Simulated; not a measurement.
# Sr2H2Br2, PBE0: a self-consistent calculation at fixed positions

Program: an electronic-structure code (development build), plane waves with its own PAW datasets. The cell is strained, with displaced atoms. It was generated, and needn't be a real material.

## Input

Lengths are in Å, energies in eV and positions fractional. Keys for the starting density, mixing and convergence are left out.

```yaml
crystal:
  lattice:
    - [4.197278, -0.014239, -0.00718]
    - [-0.014239, 4.178154, -0.001673]
    - [-0.012305, -0.002867, 7.168938]
  atoms:
    - { symbol: Sr, position: [0.999869, 0.507731, 0.152736] }
    - { symbol: Sr, position: [0.502488, 0.998704, 0.84743] }
    - { symbol: H, position: [0.001508, 0.996237, 0.997696] }
    - { symbol: H, position: [0.508983, 0.508875, 0.995027] }
    - { symbol: Br, position: [0.996936, 0.483145, 0.677687] }
    - { symbol: Br, position: [0.504382, 0.991686, 0.319427] }
kpoints:
  mp_grid: { grid: [3, 3, 2], shift: [0, 0, 0] }
magnetization:
  spin_polarized: false
scf:
  occupations: { method: fermi_dirac, width: 0.0866 }
hamiltonian:
  pseudopotentials: { kind: paw }
  xc: pbe0
basis:
  ecutwfc: 420
```

## Result

The hybrid ran on the mesh above. Its free energy and density were then corrected to a 4×4×3 mesh, by adding the change that a PBE run showed between the two meshes.

- Free energy: -12703.5079 eV per cell, -2117.2513 eV per atom (its zero depends on the PAW datasets)
- Valence electrons: 36
- k-points at the start of the run: 10
- Spin: not polarised

Electrons near each atom are the smooth valence density's integral over a sphere (radii in Å: Sr 1.40, H 0.66, Br 1.40). The spheres may overlap, only waves up to 11 Å⁻¹ are summed, and the values aren't ionic charges.

| Atom | Electrons |
|---|---|
| Sr 1 | 8.05 |
| Sr 2 | 8.05 |
| H 3 | 0.70 |
| H 4 | 0.70 |
| Br 5 | 6.15 |
| Br 6 | 6.15 |

Long-wave Fourier components of the smooth valence density, as the integral over the cell of the density times exp(-iG·r), in electrons:

| h k l | d, Å | Re | Im |
|---|---|---|---|
| 0 0 1 | 7.169 | 6.44 | 0.00 |
| 1 0 0 | 4.197 | 0.00 | 0.36 |
| 0 1 0 | 4.178 | 0.03 | 0.19 |
| 1 0 -1 | 3.627 | -0.03 | 2.20 |
| 1 0 1 | 3.617 | -0.11 | -2.16 |
| 0 1 -1 | 3.611 | -0.68 | -1.81 |
| 0 1 1 | 3.608 | 0.82 | 2.52 |
| 0 0 2 | 3.584 | -6.72 | 0.00 |
| 1 -1 0 | 2.971 | -13.1 | 0.33 |
| 1 1 0 | 2.951 | -12.9 | -0.25 |
| 1 -1 -1 | 2.747 | -0.91 | -0.31 |
| 1 -1 1 | 2.743 | -1.42 | -0.20 |
| 1 1 -1 | 2.732 | -1.52 | 0.14 |
| 1 0 -2 | 2.730 | 0.14 | 11.4 |

This state isn't known to be the ground state.
